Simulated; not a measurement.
# Zn8Sb8, PBE: a self-consistent calculation at fixed positions

Program: an electronic-structure code (development build), plane waves with its own PAW datasets. The cell is a known structure type with other elements put in, then strained and with its atoms displaced. It was generated, and needn't be a real material.

## Input

Lengths are in Å, energies in eV and positions fractional. Keys for the starting density, mixing and convergence are left out.

```yaml
crystal:
  lattice:
    - [5.873237, 0.003816, 0.002174]
    - [0.004867, 7.477387, -0.004606]
    - [0.002864, -0.004758, 7.742967]
  atoms:
    - { symbol: Zn, position: [0.487625, 0.114962, 0.879042] }
    - { symbol: Zn, position: [0.052223, 0.922919, 0.379852] }
    - { symbol: Zn, position: [0.990896, 0.366968, 0.128811] }
    - { symbol: Zn, position: [0.558673, 0.63113, 0.592548] }
    - { symbol: Zn, position: [0.549761, 0.882332, 0.120091] }
    - { symbol: Zn, position: [0.933566, 0.120715, 0.654579] }
    - { symbol: Zn, position: [0.040476, 0.639084, 0.905274] }
    - { symbol: Zn, position: [0.475485, 0.370232, 0.368945] }
    - { symbol: Sb, position: [0.124922, 0.08352, 0.103876] }
    - { symbol: Sb, position: [0.388776, 0.912095, 0.616074] }
    - { symbol: Sb, position: [0.637856, 0.441788, 0.881289] }
    - { symbol: Sb, position: [0.850658, 0.576502, 0.380171] }
    - { symbol: Sb, position: [0.887201, 0.915381, 0.869857] }
    - { symbol: Sb, position: [0.660027, 0.025119, 0.410002] }
    - { symbol: Sb, position: [0.368361, 0.555131, 0.085699] }
    - { symbol: Sb, position: [0.111883, 0.444377, 0.621324] }
kpoints:
  mp_grid: { grid: [3, 3, 3], shift: [0.5, 0.5, 0.5] }
magnetization:
  spin_polarized: false
scf:
  occupations: { method: fermi_dirac }
  lower_state_search: "off"
hamiltonian:
  pseudopotentials: { kind: paw }
  xc: pbe
basis:
  ecutwfc: 420
```

## Result

- Free energy: -78421.6523 eV per cell, -4901.3533 eV per atom (its zero depends on the PAW datasets)
- Energy extrapolated to zero smearing: -78421.6467 eV per cell
- Valence electrons: 216
- k-points at the start of the run: 14
- Spin: not polarised

Electrons near each atom are the smooth valence density's integral over a sphere (radii in Å: Zn 1.40, Sb 1.40). The spheres may overlap, only waves up to 11 Å⁻¹ are summed, and the values aren't ionic charges.

| Atom | Electrons |
|---|---|
| Zn 1 | 11.37 |
| Zn 2 | 11.49 |
| Zn 3 | 11.56 |
| Zn 4 | 11.63 |
| Zn 5 | 11.29 |
| Zn 6 | 11.57 |
| Zn 7 | 11.69 |
| Zn 8 | 11.22 |
| Sb 9 | 13.46 |
| Sb 10 | 13.53 |
| Sb 11 | 13.42 |
| Sb 12 | 13.37 |
| Sb 13 | 13.53 |
| Sb 14 | 13.53 |
| Sb 15 | 13.51 |
| Sb 16 | 13.23 |

Long-wave Fourier components of the smooth valence density, as its integral over the cell times exp(-iG·r), in electrons:

| h k l | d, Å | Re | Im |
|---|---|---|---|
| 0 0 1 | 7.743 | 2.19 | 3.52 |
| 0 1 0 | 7.477 | 2.85 | 4.42 |
| 1 0 0 | 5.873 | 2.00 | 7.70 |
| 0 1 -1 | 5.382 | -0.96 | -5.94 |
| 0 1 1 | 5.375 | -6.48 | -1.85 |
| 1 0 1 | 4.681 | 0.73 | -8.08 |
| 1 0 -1 | 4.678 | 7.27 | -8.52 |
| 1 1 0 | 4.622 | -1.28 | -1.64 |
| 1 -1 0 | 4.616 | 4.70 | 7.41 |
| 1 1 -1 | 3.969 | 6.17 | 1.61 |
| 1 1 1 | 3.968 | -1.76 | 9.03 |
| 1 -1 1 | 3.967 | 2.38 | -10.0 |
| 1 -1 -1 | 3.962 | 1.79 | 4.42 |
| 0 0 2 | 3.872 | 19.2 | 1.37 |

This state isn't known to be the ground state.
